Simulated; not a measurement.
# Al2O2Br2, PBE: a self-consistent calculation at fixed positions

Program: an electronic-structure code (development build), plane waves with its own PAW datasets. The cell is a known structure type with other elements put in, at an estimated volume. It was generated, and needn't be a real material.

## Input

Lengths are in Å, energies in eV and positions fractional. Keys for the starting density, mixing and convergence are left out.

```yaml
crystal:
  lattice:
    - [3.670866, 0.0, 0.0]
    - [0.0, 3.670866, 0.0]
    - [0.0, 0.0, 6.739443]
  atoms:
    - { symbol: Al, position: [0.25, 0.25, 0.15763] }
    - { symbol: Al, position: [0.75, 0.75, 0.84237] }
    - { symbol: O, position: [0.75, 0.25, 0.0] }
    - { symbol: O, position: [0.25, 0.75, 0.0] }
    - { symbol: Br, position: [0.25, 0.25, 0.64087] }
    - { symbol: Br, position: [0.75, 0.75, 0.35913] }
kpoints:
  mp_grid: { grid: [5, 5, 3], shift: [0.0, 0.0, 0.5] }
magnetization:
  spin_polarized: false
scf:
  occupations: { method: gaussian, width: 0.0475 }
  lower_state_search: "off"
hamiltonian:
  pseudopotentials: { kind: paw }
  xc: pbe
basis:
  ecutwfc: 420
```

## Result

- Free energy: -7779.1598 eV per cell, -1296.5266 eV per atom (its zero depends on the PAW datasets)
- Energy extrapolated to zero smearing: -7779.1598 eV per cell
- Valence electrons: 32
- k-points at the start of the run: 12
- Spin: not polarised

Electrons near each atom are the smooth valence density's integral over a sphere (radii in Å: Al 1.40, O 0.95, Br 1.40). The spheres may overlap, only waves up to 11 Å⁻¹ are summed, and the values aren't ionic charges.

| Atom | Electrons |
|---|---|
| Al 1 | 1.95 |
| Al 2 | 1.95 |
| O 3 | 5.68 |
| O 4 | 5.68 |
| Br 5 | 6.12 |
| Br 6 | 6.12 |

Long-wave Fourier components of the smooth valence density, as the integral over the cell of the density times exp(-iG·r), in electrons:

| h k l | d, Å | Re | Im |
|---|---|---|---|
| 0 0 1 | 6.739 | 6.30 | 0.00 |
| 0 0 2 | 3.370 | 7.98 | 0.00 |
| 0 1 1 | 3.224 | 4.27 | 0.00 |
| 0 1 -1 | 3.224 | -4.27 | 0.00 |
| 1 0 1 | 3.224 | 4.27 | 0.00 |
| 1 0 -1 | 3.224 | -4.27 | 0.00 |
| 1 1 0 | 2.596 | 3.80 | 0.00 |
| 1 -1 0 | 2.596 | -3.80 | 0.00 |
| 0 1 2 | 2.482 | -3.85 | 0.00 |
| 0 1 -2 | 2.482 | 3.85 | 0.00 |
| 1 0 2 | 2.482 | -3.85 | 0.00 |
| 1 0 -2 | 2.482 | 3.85 | 0.00 |
| 1 1 1 | 2.422 | 9.73 | 0.00 |
| 1 1 -1 | 2.422 | 9.73 | 0.00 |

This state isn't known to be the ground state.
